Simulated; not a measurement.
# CoCaGe2O7, r2SCAN: a self-consistent calculation at fixed positions

Program: an electronic-structure code (development build), plane waves with its own PAW datasets. The cell is a known structure type with other elements put in, at an estimated volume. It was generated, and needn't be a real material.

## Input

Lengths are in Å, energies in eV and positions fractional. Keys for the starting density, mixing and convergence are left out.

```yaml
crystal:
  lattice:
    - [3.38283648, 4.27495383, 0.0]
    - [3.38283648, -4.27495383, 0.0]
    - [0.93749785, 0.0, -4.53098685]
  atoms:
    - { symbol: Co, position: [0.314, 0.686, 0.5] }
    - { symbol: Ca, position: [0.7063, 0.2937, 0.5] }
    - { symbol: Ge, position: [0.2043, 0.2203, 0.0813] }
    - { symbol: Ge, position: [0.7797, 0.7957, 0.9187] }
    - { symbol: O, position: [0.9387, 0.0613, 0.0] }
    - { symbol: O, position: [0.3734, 0.3734, 0.7804] }
    - { symbol: O, position: [0.6266, 0.6266, 0.2196] }
    - { symbol: O, position: [0.3434, 0.0336, 0.2595] }
    - { symbol: O, position: [0.9664, 0.6566, 0.7405] }
    - { symbol: O, position: [0.1179, 0.4101, 0.2897] }
    - { symbol: O, position: [0.5899, 0.8821, 0.7103] }
kpoints:
  mp_grid: { grid: [4, 4, 4], shift: [0.0, 0.0, 0.0] }
magnetization:
  spin_polarized: false
scf:
  occupations: { method: tetrahedron }
  lower_state_search: "off"
hamiltonian:
  pseudopotentials: { kind: paw }
  xc: r2scan
basis:
  ecutwfc: 500
```

## Result

- Free energy: -19535.8063 eV per cell, -1775.9824 eV per atom (its zero depends on the PAW datasets)
- Valence electrons: 97
- k-points at the start of the run: 24
- Spin: not polarised

Electrons near each atom are the smooth valence density's integral over a sphere (radii in Å: Co 1.39, Ca 1.40, Ge 1.40, O 0.95). The spheres may overlap, only waves up to 11 Å⁻¹ are summed, and the values aren't ionic charges.

| Atom | Electrons |
|---|---|
| Co 1 | 16.40 |
| Ca 2 | 8.58 |
| Ge 3 | 17.24 |
| Ge 4 | 17.24 |
| O 5 | 6.13 |
| O 6 | 5.91 |
| O 7 | 5.91 |
| O 8 | 5.84 |
| O 9 | 5.84 |
| O 10 | 5.88 |
| O 11 | 5.88 |

Long-wave Fourier components of the smooth valence density, as its integral over the cell times exp(-iG·r), in electrons:

| h k l | d, Å | Re | Im |
|---|---|---|---|
| 0 1 0 | 5.237 | -3.31 | 8.07 |
| 1 0 0 | 5.237 | -3.31 | -8.07 |
| 0 0 1 | 4.531 | 2.13 | 0.00 |
| 1 -1 0 | 4.275 | 13.9 | 12.7 |
| 0 1 1 | 3.735 | 0.71 | -7.97 |
| 1 0 1 | 3.735 | 0.71 | 7.97 |
| 1 1 0 | 3.313 | -10.5 | 0.00 |
| 0 1 -1 | 3.183 | 26.7 | -8.73 |
| 1 0 -1 | 3.183 | 26.7 | 8.73 |
| 1 -1 1 | 3.109 | 36.3 | -2.67 |
| 1 -1 -1 | 3.109 | 36.3 | -2.67 |
| 1 1 1 | 2.977 | -43.2 | 0.00 |
| 0 2 0 | 2.619 | -20.7 | -4.61 |
| 2 0 0 | 2.619 | -20.7 | 4.61 |

This state isn't known to be the ground state.
